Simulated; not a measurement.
# K2La2Ti2O8, PBE: a self-consistent calculation at fixed positions

Program: an electronic-structure code (development build), plane waves with its own PAW datasets. The cell is strained, with displaced atoms. It was generated, and needn't be a real material.

## Input

Lengths are in Å, energies in eV and positions fractional. Keys for the starting density, mixing and convergence are left out.

```yaml
crystal:
  lattice:
    - [3.976044, -0.035124, 0.057575]
    - [-0.035124, 3.819332, 0.03586]
    - [0.201875, 0.125735, 13.323172]
  atoms:
    - { symbol: K, position: [0.26483, 0.227651, 0.59888] }
    - { symbol: K, position: [0.761232, 0.764808, 0.400903] }
    - { symbol: La, position: [0.253584, 0.288409, 0.895689] }
    - { symbol: La, position: [0.742169, 0.770374, 0.113755] }
    - { symbol: Ti, position: [0.768396, 0.71768, 0.744447] }
    - { symbol: Ti, position: [0.237571, 0.22832, 0.264566] }
    - { symbol: O, position: [0.722719, 0.25131, 0.769636] }
    - { symbol: O, position: [0.278131, 0.706452, 0.759834] }
    - { symbol: O, position: [0.27798, 0.720275, 0.224699] }
    - { symbol: O, position: [0.723045, 0.276244, 0.217926] }
    - { symbol: O, position: [0.239666, 0.252204, 0.391803] }
    - { symbol: O, position: [0.757221, 0.760854, 0.612968] }
    - { symbol: O, position: [0.216246, 0.242619, 0.075945] }
    - { symbol: O, position: [0.736757, 0.759576, 0.931473] }
kpoints:
  mp_grid: { grid: [5, 5, 2], shift: [0.0, 0.5, 0.0] }
magnetization:
  spin_polarized: false
scf:
  occupations: { method: gaussian, width: 0.1029 }
  lower_state_search: "off"
hamiltonian:
  pseudopotentials: { kind: paw }
  xc: pbe
basis:
  ecutwfc: 420
```

## Result

- Free energy: -25135.0112 eV per cell, -1795.3579 eV per atom (its zero depends on the PAW datasets)
- Energy extrapolated to zero smearing: -25135.0112 eV per cell
- Valence electrons: 112
- k-points at the start of the run: 26
- Spin: not polarised

Electrons near each atom are the smooth valence density's integral over a sphere (radii in Å: K 1.40, La 1.40, Ti 1.40, O 0.95). The spheres may overlap, only waves up to 11 Å⁻¹ are summed, and the values aren't ionic charges.

| Atom | Electrons |
|---|---|
| K 1 | 7.90 |
| K 2 | 7.89 |
| La 3 | 8.21 |
| La 4 | 8.31 |
| Ti 5 | 12.27 |
| Ti 6 | 12.09 |
| O 7 | 5.77 |
| O 8 | 5.74 |
| O 9 | 5.76 |
| O 10 | 5.74 |
| O 11 | 5.73 |
| O 12 | 5.68 |
| O 13 | 5.61 |
| O 14 | 5.59 |

Long-wave Fourier components of the smooth valence density, as its integral over the cell times exp(-iG·r), in electrons:

| h k l | d, Å | Re | Im |
|---|---|---|---|
| 0 0 1 | 13.317 | 5.28 | -0.36 |
| 0 0 2 | 6.659 | -25.2 | -1.52 |
| 0 0 3 | 4.439 | 0.33 | -1.22 |
| 1 0 0 | 3.974 | -1.25 | 0.11 |
| 1 0 1 | 3.840 | -14.2 | 0.15 |
| 0 1 0 | 3.818 | -2.18 | -0.15 |
| 1 0 -1 | 3.777 | 12.9 | 2.00 |
| 0 1 1 | 3.689 | -15.1 | -3.27 |
| 0 1 -1 | 3.652 | 11.6 | 3.23 |
| 1 0 2 | 3.458 | 5.00 | -0.04 |
| 1 0 -2 | 3.369 | -0.62 | -0.52 |
| 0 1 2 | 3.340 | 6.88 | -2.18 |
| 0 0 4 | 3.329 | 2.05 | 2.84 |
| 0 1 -2 | 3.285 | 1.32 | 1.04 |

This state isn't known to be the ground state.
